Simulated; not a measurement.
# ZnNi2Cl6Na, a composed functional: a self-consistent calculation at fixed positions

Program: an electronic-structure code (development build), plane waves with its own PAW datasets. The cell is a known structure type with other elements put in, at an estimated volume. It was generated, and needn't be a real material.

## Input

Lengths are in Å, energies in eV and positions fractional. Keys for the starting density, mixing and convergence are left out.

```yaml
crystal:
  lattice:
    - [0.0, 4.81384, 4.81384]
    - [4.81384, 0.0, 4.81384]
    - [4.81384, 4.81384, 0.0]
  atoms:
    - { symbol: Zn, position: [0.5, 0.5, 0.5] }
    - { symbol: Ni, position: [0.25, 0.25, 0.25] }
    - { symbol: Ni, position: [0.75, 0.75, 0.75] }
    - { symbol: Cl, position: [0.73859, 0.26141, 0.26141] }
    - { symbol: Cl, position: [0.26141, 0.73859, 0.26141] }
    - { symbol: Cl, position: [0.26141, 0.73859, 0.73859] }
    - { symbol: Cl, position: [0.73859, 0.26141, 0.73859] }
    - { symbol: Cl, position: [0.26141, 0.26141, 0.73859] }
    - { symbol: Cl, position: [0.73859, 0.73859, 0.26141] }
    - { symbol: Na, position: [0.0, 0.0, 0.0] }
kpoints:
  mp_grid: { grid: [2, 2, 2], shift: [0, 0, 0] }
magnetization:
  spin_polarized: false
scf:
  occupations: { method: fermi_dirac }
hamiltonian:
  pseudopotentials: { kind: paw }
  xc: { exchange: pbe, correlation: pbe, exx: { coeff: 0.49, omega: 0.2 } }
basis:
  ecutwfc: 420
```

## Result

The hybrid ran on the mesh above. Its free energy and density were then corrected to a 3×3×3 mesh, by adding the change that a PBE run showed between the two meshes.

- Free energy: -22961.2857 eV per cell, -2296.1286 eV per atom (its zero depends on the PAW datasets)
- Valence electrons: 99
- k-points at the start of the run: 3
- Spin: not polarised

Electrons near each atom are the smooth valence density's integral over a sphere (radii in Å: Zn 1.40, Ni 1.38, Cl 1.28, Na 1.40). The spheres may overlap, only waves up to 11 Å⁻¹ are summed, and the values aren't ionic charges.

| Atom | Electrons |
|---|---|
| Zn 1 | 11.71 |
| Ni 2 | 16.58 |
| Ni 3 | 16.58 |
| Cl 4 | 6.25 |
| Cl 5 | 6.25 |
| Cl 6 | 6.25 |
| Cl 7 | 6.25 |
| Cl 8 | 6.25 |
| Cl 9 | 6.25 |
| Na 10 | 8.60 |

Long-wave Fourier components of the smooth valence density, as its integral over the cell times exp(-iG·r), in electrons:

| h k l | d, Å | Re | Im |
|---|---|---|---|
| 0 0 1 | 5.559 | -4.99 | 0.00 |
| 0 1 0 | 5.559 | -4.99 | 0.00 |
| 1 0 0 | 5.559 | -4.99 | 0.00 |
| 1 1 1 | 5.559 | -4.99 | 0.00 |
| 0 1 1 | 4.814 | -2.61 | 0.00 |
| 1 0 1 | 4.814 | -2.61 | 0.00 |
| 1 1 0 | 4.814 | -2.61 | 0.00 |
| 1 2 1 | 3.404 | 36.3 | 0.00 |
| 2 1 1 | 3.404 | 36.3 | 0.00 |
| 0 1 -1 | 3.404 | 36.3 | 0.00 |
| 1 0 -1 | 3.404 | 36.3 | 0.00 |
| 1 1 2 | 3.404 | 36.3 | 0.00 |
| 1 -1 0 | 3.404 | 36.3 | 0.00 |
| 0 1 2 | 2.903 | -1.24 | 0.00 |

This state isn't known to be the ground state.
